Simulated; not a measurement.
# MoB2, PBE: a self-consistent calculation at fixed positions

Program: an electronic-structure code (development build), plane waves with its own PAW datasets. The cell matches entry 1510763 of the Crystallography Open Database, at 1.035 times its volume per atom.

## Input

Lengths are in Å, energies in eV and positions fractional. Keys for the starting density, mixing and convergence are left out.

```yaml
crystal:
  lattice:
    - [1.53702, 2.662196, 0.0]
    - [-1.53702, 2.662196, 0.0]
    - [0.0, 0.0, 3.090225]
  atoms:
    - { symbol: Mo, position: [0.0, 0.0, 0.0] }
    - { symbol: B, position: [0.3333, 0.3334, 0.5] }
    - { symbol: B, position: [0.6666, 0.6667, 0.5] }
kpoints:
  mp_grid: { grid: [7, 7, 6], shift: [0.0, 0.0, 0.5] }
magnetization:
  spin_polarized: false
scf:
  occupations: { method: cold, width: 0.2655 }
  lower_state_search: "off"
hamiltonian:
  pseudopotentials: { kind: paw }
  xc: pbe
basis:
  ecutwfc: 420
```

## Result

- Free energy: -5268.6360 eV per cell, -1756.2120 eV per atom (its zero depends on the PAW datasets)
- Energy extrapolated to zero smearing: -5268.6311 eV per cell
- Valence electrons: 20
- k-points at the start of the run: 48
- Spin: not polarised

Electrons near each atom are the smooth valence density's integral over a sphere (radii in Å: Mo 1.40, B 1.15). The spheres may overlap, only waves up to 11 Å⁻¹ are summed, and the values aren't ionic charges.

| Atom | Electrons |
|---|---|
| Mo 1 | 13.21 |
| B 2 | 3.54 |
| B 3 | 3.54 |

Long-wave Fourier components of the smooth valence density, as its integral over the cell times exp(-iG·r), in electrons:

| h k l | d, Å | Re | Im |
|---|---|---|---|
| 0 0 1 | 3.090 | 5.05 | 0.00 |
| 0 1 0 | 2.662 | 5.58 | 0.00 |
| 1 0 0 | 2.662 | 5.58 | 0.00 |
| 1 1 0 | 2.662 | 5.58 | 0.00 |
| 0 1 1 | 2.017 | 4.96 | 0.00 |
| 0 1 -1 | 2.017 | 4.96 | 0.00 |
| 1 0 1 | 2.017 | 4.96 | 0.00 |
| 1 0 -1 | 2.017 | 4.96 | 0.00 |
| 1 1 1 | 2.017 | 4.96 | 0.00 |
| 1 1 -1 | 2.017 | 4.96 | 0.00 |
| 0 0 2 | 1.545 | 2.58 | 0.00 |
| 1 -1 0 | 1.537 | 2.49 | 0.00 |
| 1 2 0 | 1.537 | 2.49 | 0.00 |
| 2 1 0 | 1.537 | 2.49 | 0.00 |

This state isn't known to be the ground state.
